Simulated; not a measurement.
# Pd4F12, PBE +U: a self-consistent calculation at fixed positions

Program: an electronic-structure code (development build), plane waves with its own PAW datasets. The cell is a known structure type with other elements put in, then strained and with its atoms displaced. It was generated, and needn't be a real material.

## Input

Lengths are in Å, energies in eV and positions fractional. Keys for the starting density, mixing and convergence are left out.

```yaml
crystal:
  lattice:
    - [5.216658, -0.004662, 0.002348]
    - [-0.007834, 8.776646, -0.020765]
    - [-2.02048, -0.009318, 4.719043]
  atoms:
    - { symbol: Pd, position: [0.041368, 0.076351, 0.224378], spin: 1.0 }
    - { symbol: Pd, position: [0.970308, 0.593291, 0.256306], spin: 1.0 }
    - { symbol: Pd, position: [0.989883, 0.91461, 0.798042], spin: 1.0 }
    - { symbol: Pd, position: [0.010021, 0.405869, 0.712964], spin: 1.0 }
    - { symbol: F, position: [0.348627, 0.171521, 0.513992] }
    - { symbol: F, position: [0.662599, 0.664901, 0.975796] }
    - { symbol: F, position: [0.641803, 0.83324, 0.453392] }
    - { symbol: F, position: [0.328626, 0.323935, 0.989086] }
    - { symbol: F, position: [0.828662, 0.157453, 0.399041] }
    - { symbol: F, position: [0.188747, 0.660595, 0.112099] }
    - { symbol: F, position: [0.187559, 0.843162, 0.592507] }
    - { symbol: F, position: [0.829231, 0.342823, 0.906433] }
    - { symbol: F, position: [0.24557, 0.005488, 0.047819] }
    - { symbol: F, position: [0.73667, 0.500292, 0.437776] }
    - { symbol: F, position: [0.725636, 0.988258, 0.93606] }
    - { symbol: F, position: [0.241654, 0.501744, 0.540584] }
kpoints:
  mp_grid: { grid: [4, 2, 4], shift: [0.0, 0.5, 0.5] }
magnetization:
  spin_polarized: true
scf:
  occupations: { method: fermi_dirac, width: 0.0685 }
hamiltonian:
  pseudopotentials: { kind: paw }
  xc: pbe
  hubbard:
    projectors: all-electron-ortho-atomic
    sites: [{ species: Pd, l: d, u_eff: 2.91 }]
basis:
  ecutwfc: 420
```

## Result

- Free energy: -37563.1464 eV per cell, -2347.6966 eV per atom (its zero depends on the PAW datasets)
- Energy extrapolated to zero smearing: -37563.0889 eV per cell
- Valence electrons: 156
- k-points at the start of the run: 16
- Spin: collinear
- Total spin moment of the cell: about 3.9 μB

Electrons near each atom are the smooth valence density's integral over a sphere (radii in Å: Pd 1.40, F 0.96). The spheres may overlap, only waves up to 11 Å⁻¹ are summed, and the values aren't ionic charges. The spin moments are the program's own, from other spheres that don't overlap.

| Atom | Electrons | Spin moment, μB |
|---|---|---|
| Pd 1 | 18.37 | 0.39 |
| Pd 2 | 18.75 | 0.43 |
| Pd 3 | 18.58 | 0.30 |
| Pd 4 | 18.58 | 0.44 |
| F 5 | 6.63 | 0.12 |
| F 6 | 6.68 | 0.18 |
| F 7 | 6.55 | 0.22 |
| F 8 | 6.66 | 0.14 |
| F 9 | 6.69 | 0.13 |
| F 10 | 6.80 | 0.16 |
| F 11 | 6.66 | 0.16 |
| F 12 | 6.78 | 0.15 |
| F 13 | 7.06 | 0.08 |
| F 14 | 6.82 | 0.07 |
| F 15 | 6.76 | 0.08 |
| F 16 | 6.82 | 0.06 |

Long-wave Fourier components of the smooth valence density, as the integral over the cell of the density times exp(-iG·r), in electrons:

| h k l | d, Å | Re | Im |
|---|---|---|---|
| 0 1 0 | 8.777 | 1.66 | 0.84 |
| 1 0 0 | 4.796 | 53.5 | -2.05 |
| 0 0 1 | 4.720 | 2.42 | -1.78 |
| 0 2 0 | 4.388 | 27.0 | 1.14 |
| 1 0 -1 | 4.319 | 3.31 | 1.06 |
| 1 -1 0 | 4.215 | 3.85 | -3.50 |
| 1 1 0 | 4.203 | -4.25 | -4.82 |
| 0 1 -1 | 4.165 | 5.19 | 2.47 |
| 0 1 1 | 4.149 | 12.7 | 2.05 |
| 1 1 -1 | 3.877 | 12.2 | 0.59 |
| 1 -1 -1 | 3.873 | 18.6 | -1.56 |
| 1 -2 0 | 3.243 | 24.6 | -0.81 |
| 1 2 0 | 3.232 | 22.4 | 1.80 |
| 0 2 -1 | 3.221 | 52.8 | 1.26 |

This state isn't known to be the ground state.
